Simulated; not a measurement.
# Ta2Fe2Te6, PBE: a self-consistent calculation at fixed positions

Program: an electronic-structure code (development build), plane waves with its own PAW datasets. The cell is a crystal's, with a point defect. It was generated, and needn't be a real material.

## Input

Lengths are in Å, energies in eV and positions fractional. Keys for the starting density, mixing and convergence are left out.

```yaml
crystal:
  lattice:
    - [7.481061, 0.066592, -0.06084]
    - [0.03259, 3.662546, -0.04981]
    - [-3.38094, -0.158761, 9.461572]
  atoms:
    - { symbol: Ta, position: [0.354694, 0.357908, 0.32201] }
    - { symbol: Fe, position: [0.671265, 0.853877, 0.66714] }
    - { symbol: Te, position: [0.943602, 0.414508, 0.193883] }
    - { symbol: Te, position: [0.042969, 0.868994, 0.81431] }
    - { symbol: Te, position: [0.468222, 0.858362, 0.148699] }
    - { symbol: Te, position: [0.535453, 0.321826, 0.834727] }
    - { symbol: Te, position: [0.719084, 0.350451, 0.519759] }
    - { symbol: Te, position: [0.29212, 0.889662, 0.497232] }
    - { symbol: Fe, position: [0.113313, 0.938366, 0.094564] }
    - { symbol: Ta, position: [0.868217, 0.369863, 0.895106] }
kpoints:
  mp_grid: { grid: [3, 5, 2], shift: [0.5, 0.5, 0.0] }
magnetization:
  spin_polarized: false
scf:
  occupations: { method: fermi_dirac, width: 0.121 }
  lower_state_search: "off"
hamiltonian:
  pseudopotentials: { kind: paw }
  xc: pbe
basis:
  ecutwfc: 420
```

## Result

- Free energy: -70704.7934 eV per cell, -7070.4793 eV per atom (its zero depends on the PAW datasets)
- Energy extrapolated to zero smearing: -70704.6184 eV per cell
- Valence electrons: 154
- k-points at the start of the run: 16
- Spin: not polarised

Electrons near each atom are the smooth valence density's integral over a sphere (radii in Å: Ta 1.40, Fe 1.40, Te 1.40). The spheres may overlap, only waves up to 11 Å⁻¹ are summed, and the values aren't ionic charges.

| Atom | Electrons |
|---|---|
| Ta 1 | 11.18 |
| Fe 2 | 15.88 |
| Te 3 | 14.16 |
| Te 4 | 14.40 |
| Te 5 | 14.16 |
| Te 6 | 14.30 |
| Te 7 | 14.26 |
| Te 8 | 14.22 |
| Fe 9 | 15.81 |
| Ta 10 | 11.58 |

Long-wave Fourier components of the smooth valence density, as the integral over the cell of the density times exp(-iG·r), in electrons:

| h k l | d, Å | Re | Im |
|---|---|---|---|
| 0 0 1 | 9.431 | 7.05 | 3.47 |
| 1 0 0 | 7.024 | -2.31 | 4.47 |
| 1 0 -1 | 6.880 | 51.6 | -1.62 |
| 1 0 1 | 4.886 | -5.21 | -7.60 |
| 1 0 -2 | 4.742 | -5.98 | -5.10 |
| 0 0 2 | 4.716 | -8.55 | -10.6 |
| 2 0 -1 | 3.739 | 18.4 | 2.39 |
| 0 1 0 | 3.661 | 11.0 | 1.87 |
| 2 0 0 | 3.512 | 9.82 | -5.25 |
| 0 1 -1 | 3.445 | 7.11 | -5.93 |
| 2 0 -2 | 3.440 | -14.6 | -5.46 |
| 1 0 2 | 3.410 | 3.81 | -4.91 |
| 0 1 1 | 3.382 | -0.93 | 5.96 |
| 1 0 -3 | 3.328 | 11.3 | 5.71 |

This state isn't known to be the ground state. Spin polarisation was switched off, and a magnetic state may lie much lower.
